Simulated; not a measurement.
# V2O2, PBE: a self-consistent calculation at fixed positions

Program: an electronic-structure code (development build), plane waves with its own PAW datasets. The cell is a known structure type with other elements put in, at an estimated volume. It was generated, and needn't be a real material.

## Input

Lengths are in Å, energies in eV and positions fractional. Keys for the starting density, mixing and convergence are left out.

```yaml
crystal:
  lattice:
    - [2.2205252, 2.2205252, 0.0]
    - [-2.2205252, 2.2205252, 0.0]
    - [0.0, 0.0, 4.4410504]
  atoms:
    - { symbol: V, position: [0.0, 0.0, 0.0], spin: 3.0 }
    - { symbol: V, position: [0.5, 0.5, 0.5], spin: -3.0 }
    - { symbol: O, position: [0.0, 0.0, 0.5] }
    - { symbol: O, position: [0.5, 0.5, 0.0] }
kpoints:
  mp_grid: { grid: [6, 6, 4], shift: [0.0, 0.0, 0.5] }
magnetization:
  spin_polarized: true
scf:
  occupations: { method: fermi_dirac, width: 0.0839 }
hamiltonian:
  pseudopotentials: { kind: paw }
  xc: pbe
basis:
  ecutwfc: 420
```

## Result

- Free energy: -6960.8711 eV per cell, -1740.2178 eV per atom (its zero depends on the PAW datasets)
- Energy extrapolated to zero smearing: -6960.8540 eV per cell
- Valence electrons: 38
- k-points at the start of the run: 20
- Spin: collinear
- Total spin moment of the cell: about 0.0 μB

Electrons near each atom are the smooth valence density's integral over a sphere (radii in Å: V 1.40, O 0.95). The spheres may overlap, only waves up to 11 Å⁻¹ are summed, and the values aren't ionic charges. The spin moments are the program's own, from other spheres that don't overlap.

| Atom | Electrons | Spin moment, μB |
|---|---|---|
| V 1 | 12.14 | 2.05 |
| V 2 | 12.14 | -2.05 |
| O 3 | 5.68 | -0.02 |
| O 4 | 5.68 | 0.02 |

Long-wave Fourier components of the smooth valence density, as its integral over the cell times exp(-iG·r), in electrons:

| h k l | d, Å | Re | Im |
|---|---|---|---|
| 0 1 1 | 2.564 | 6.94 | 0.00 |
| 0 1 -1 | 2.564 | 6.94 | 0.00 |
| 1 0 1 | 2.564 | 6.94 | 0.00 |
| 1 0 -1 | 2.564 | 6.94 | 0.00 |
| 0 0 2 | 2.220 | 19.8 | 0.00 |
| 1 1 0 | 2.220 | 19.8 | 0.00 |
| 1 -1 0 | 2.220 | 19.8 | 0.00 |
| 0 2 0 | 1.570 | 12.2 | 0.00 |
| 1 1 2 | 1.570 | 12.2 | 0.00 |
| 1 1 -2 | 1.570 | 12.2 | 0.00 |
| 1 -1 2 | 1.570 | 12.2 | 0.00 |
| 1 -1 -2 | 1.570 | 12.2 | 0.00 |
| 2 0 0 | 1.570 | 12.2 | 0.00 |
| 0 1 3 | 1.339 | 3.30 | 0.00 |

This state isn't known to be the ground state.
